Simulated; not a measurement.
# Rh2YSi2, a composed functional: a self-consistent calculation at fixed positions

Program: an electronic-structure code (development build), plane waves with its own PAW datasets. The cell is strained, with displaced atoms. It was generated, and needn't be a real material.

## Input

Lengths are in Å, energies in eV and positions fractional. Keys for the starting density, mixing and convergence are left out.

```yaml
crystal:
  lattice:
    - [0.006786, 4.017005, -0.012742]
    - [4.080449, 0.006786, 0.01897]
    - [2.020277, 2.027573, -5.014528]
  atoms:
    - { symbol: Rh, position: [0.788066, 0.266967, 0.473399] }
    - { symbol: Rh, position: [0.244569, 0.773137, 0.525282] }
    - { symbol: "Y", position: [0.952074, 0.002974, 0.012241] }
    - { symbol: Si, position: [0.361135, 0.409819, 0.287056] }
    - { symbol: Si, position: [0.596959, 0.615864, 0.731501] }
kpoints:
  mp_grid: { grid: [3, 3, 3], shift: [0, 0, 0] }
magnetization:
  spin_polarized: false
scf:
  occupations: { method: fermi_dirac }
hamiltonian:
  pseudopotentials: { kind: paw }
  xc:
    exchange: pbe
    correlation: pbe
    exx: { coeff: 0.107, omega: 0.32 }
basis:
  ecutwfc: 420
```

## Result

The hybrid ran on the mesh above. Its free energy and density were then corrected to a 5×5×4 mesh, by adding the change that a PBE run showed between the two meshes.

- Free energy: -17933.8304 eV per cell, -3586.7661 eV per atom (its zero depends on the PAW datasets)
- Valence electrons: 53
- k-points at the start of the run: 14
- Spin: not polarised

Electrons near each atom are the smooth valence density's integral over a sphere (radii in Å: Rh 1.40, Y 1.40, Si 1.40). The spheres may overlap, only waves up to 11 Å⁻¹ are summed, and the values aren't ionic charges.

| Atom | Electrons |
|---|---|
| Rh 1 | 16.80 |
| Rh 2 | 16.81 |
| Y 3 | 8.83 |
| Si 4 | 4.20 |
| Si 5 | 4.05 |

Long-wave Fourier components of the smooth valence density, as its integral over the cell times exp(-iG·r), in electrons:

| h k l | d, Å | Re | Im |
|---|---|---|---|
| 0 0 1 | 5.017 | -21.0 | -0.70 |
| 0 1 0 | 3.792 | 4.16 | 0.06 |
| 0 1 1 | 3.768 | 0.36 | 0.17 |
| 1 0 1 | 3.737 | 5.16 | 1.27 |
| 1 0 0 | 3.721 | 7.04 | 1.26 |
| 1 1 1 | 2.867 | -13.6 | 5.65 |
| 1 -1 0 | 2.858 | -13.9 | 1.51 |
| 0 1 -1 | 2.599 | 7.99 | -0.12 |
| 1 0 2 | 2.579 | 1.90 | 1.01 |
| 0 1 2 | 2.575 | 11.6 | -1.70 |
| 1 0 -1 | 2.562 | -0.52 | 2.37 |
| 0 0 2 | 2.509 | 19.9 | -0.36 |
| 1 -1 1 | 2.495 | 21.8 | 1.40 |
| 1 1 0 | 2.492 | 21.3 | -2.92 |

This state isn't known to be the ground state.
